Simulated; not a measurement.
# Na2Au4, r2SCAN: a self-consistent calculation at fixed positions

Program: an electronic-structure code (development build), plane waves with its own PAW datasets. The cell is strained, with displaced atoms. It was generated, and needn't be a real material.

## Input

Lengths are in Å, energies in eV and positions fractional. Keys for the starting density, mixing and convergence are left out.

```yaml
crystal:
  lattice:
    - [-0.004278, 3.943365, 3.930094]
    - [3.938704, -0.025608, 3.951424]
    - [3.945162, 3.971153, -0.032066]
  atoms:
    - { symbol: Na, position: [0.008205, 0.998729, 0.979446] }
    - { symbol: Na, position: [0.239168, 0.252638, 0.236426] }
    - { symbol: Au, position: [0.612869, 0.613076, 0.644269] }
    - { symbol: Au, position: [0.146736, 0.616977, 0.651528] }
    - { symbol: Au, position: [0.638048, 0.632339, 0.129652] }
    - { symbol: Au, position: [0.625308, 0.102885, 0.639873] }
kpoints:
  mp_grid: { grid: [4, 4, 4], shift: [0.5, 0.5, 0.0] }
magnetization:
  spin_polarized: false
scf:
  occupations: { method: fermi_dirac }
  lower_state_search: "off"
hamiltonian:
  pseudopotentials: { kind: paw }
  xc: r2scan
basis:
  ecutwfc: 500
```

## Result

- Free energy: -55633.2216 eV per cell, -9272.2036 eV per atom (its zero depends on the PAW datasets)
- Energy extrapolated to zero smearing: -55633.1831 eV per cell
- Valence electrons: 94
- k-points at the start of the run: 32
- Spin: not polarised

Electrons near each atom are the smooth valence density's integral over a sphere (radii in Å: Na 1.40, Au 1.40). The spheres may overlap, only waves up to 11 Å⁻¹ are summed, and the values aren't ionic charges.

| Atom | Electrons |
|---|---|
| Na 1 | 8.27 |
| Na 2 | 8.27 |
| Au 3 | 17.93 |
| Au 4 | 17.93 |
| Au 5 | 17.88 |
| Au 6 | 17.88 |

Long-wave Fourier components of the smooth valence density, as its integral over the cell times exp(-iG·r), in electrons:

| h k l | d, Å | Re | Im |
|---|---|---|---|
| 0 0 1 | 4.595 | -9.35 | 18.6 |
| 0 1 0 | 4.584 | -13.5 | 14.8 |
| 1 0 0 | 4.552 | -14.9 | 12.2 |
| 1 1 1 | 4.545 | -18.8 | -8.63 |
| 1 0 1 | 3.970 | 3.93 | -1.21 |
| 1 1 0 | 3.957 | -0.40 | -0.60 |
| 0 1 1 | 3.944 | -1.95 | 0.57 |
| 0 1 -1 | 2.821 | 12.6 | 0.72 |
| 1 1 2 | 2.799 | 11.8 | 0.82 |
| 1 -1 0 | 2.797 | 13.1 | 3.38 |
| 1 0 -1 | 2.797 | 12.5 | 2.13 |
| 1 2 1 | 2.789 | 12.5 | -6.18 |
| 2 1 1 | 2.784 | 13.2 | 2.39 |
| 1 0 2 | 2.401 | 18.3 | 20.3 |

This state isn't known to be the ground state.
